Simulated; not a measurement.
# SnRb2I6, a composed functional: a self-consistent calculation at fixed positions

Program: an electronic-structure code (development build), plane waves with its own PAW datasets. The cell is strained, with displaced atoms. It was generated, and needn't be a real material. It carries a charge of -1 e.

## Input

Lengths are in Å, energies in eV and positions fractional. Keys for the starting density, mixing and convergence are left out.

```yaml
crystal:
  lattice:
    - [0.031785, 5.616724, 5.631055]
    - [5.672731, -0.006556, 5.669397]
    - [5.646498, 5.628833, 0.019677]
  atoms:
    - { symbol: Sn, position: [0.991244, 0.998697, 0.999932] }
    - { symbol: Rb, position: [0.246862, 0.258795, 0.233667] }
    - { symbol: Rb, position: [0.762525, 0.763042, 0.722176] }
    - { symbol: I, position: [0.769042, 0.235596, 0.24419] }
    - { symbol: I, position: [0.236707, 0.768889, 0.243983] }
    - { symbol: I, position: [0.255867, 0.762494, 0.749715] }
    - { symbol: I, position: [0.757721, 0.247485, 0.751214] }
    - { symbol: I, position: [0.24781, 0.233683, 0.763313] }
    - { symbol: I, position: [0.760104, 0.763311, 0.237219] }
kpoints:
  mp_grid: { grid: [3, 3, 3], shift: [0.5, 0.0, 0.5] }
magnetization:
  spin_polarized: false
scf:
  occupations: { method: fermi_dirac }
  lower_state_search: "off"
hamiltonian:
  pseudopotentials: { kind: paw }
  xc: { exchange: rpbe, correlation: vwn5 }
total_charge: -1
basis:
  ecutwfc: 420
```

## Result

- Free energy: -58223.9550 eV per cell, -6469.3283 eV per atom (its zero depends on the PAW datasets)
- Energy extrapolated to zero smearing: -58223.9102 eV per cell
- Valence electrons: 135
- k-points at the start of the run: 14
- Spin: not polarised

Electrons near each atom are the smooth valence density's integral over a sphere (radii in Å: Sn 1.40, Rb 1.40, I 1.40). The spheres may overlap, only waves up to 11 Å⁻¹ are summed, and the values aren't ionic charges.

| Atom | Electrons |
|---|---|
| Sn 1 | 12.51 |
| Rb 2 | 7.47 |
| Rb 3 | 7.47 |
| I 4 | 15.28 |
| I 5 | 15.27 |
| I 6 | 15.27 |
| I 7 | 15.27 |
| I 8 | 15.27 |
| I 9 | 15.30 |

Long-wave Fourier components of the smooth valence density, as the integral over the cell of the density times exp(-iG·r), in electrons:

| h k l | d, Å | Re | Im |
|---|---|---|---|
| 0 1 0 | 6.536 | 19.6 | 0.00 |
| 1 1 1 | 6.526 | 15.6 | 0.54 |
| 0 0 1 | 6.496 | 15.2 | -0.03 |
| 1 0 0 | 6.477 | 17.1 | 0.48 |
| 0 1 1 | 5.644 | 27.1 | -2.42 |
| 1 1 0 | 5.640 | 27.1 | -0.55 |
| 1 0 1 | 5.626 | 27.0 | -4.27 |
| 1 2 1 | 4.010 | -3.67 | 0.02 |
| 0 1 -1 | 3.990 | -3.86 | -1.16 |
| 1 1 2 | 3.986 | -4.21 | 3.11 |
| 1 -1 0 | 3.982 | -3.60 | 0.43 |
| 2 1 1 | 3.977 | -4.20 | -0.86 |
| 1 0 -1 | 3.969 | -3.99 | 1.75 |
| 1 2 0 | 3.413 | 7.60 | 0.47 |

This state isn't known to be the ground state.
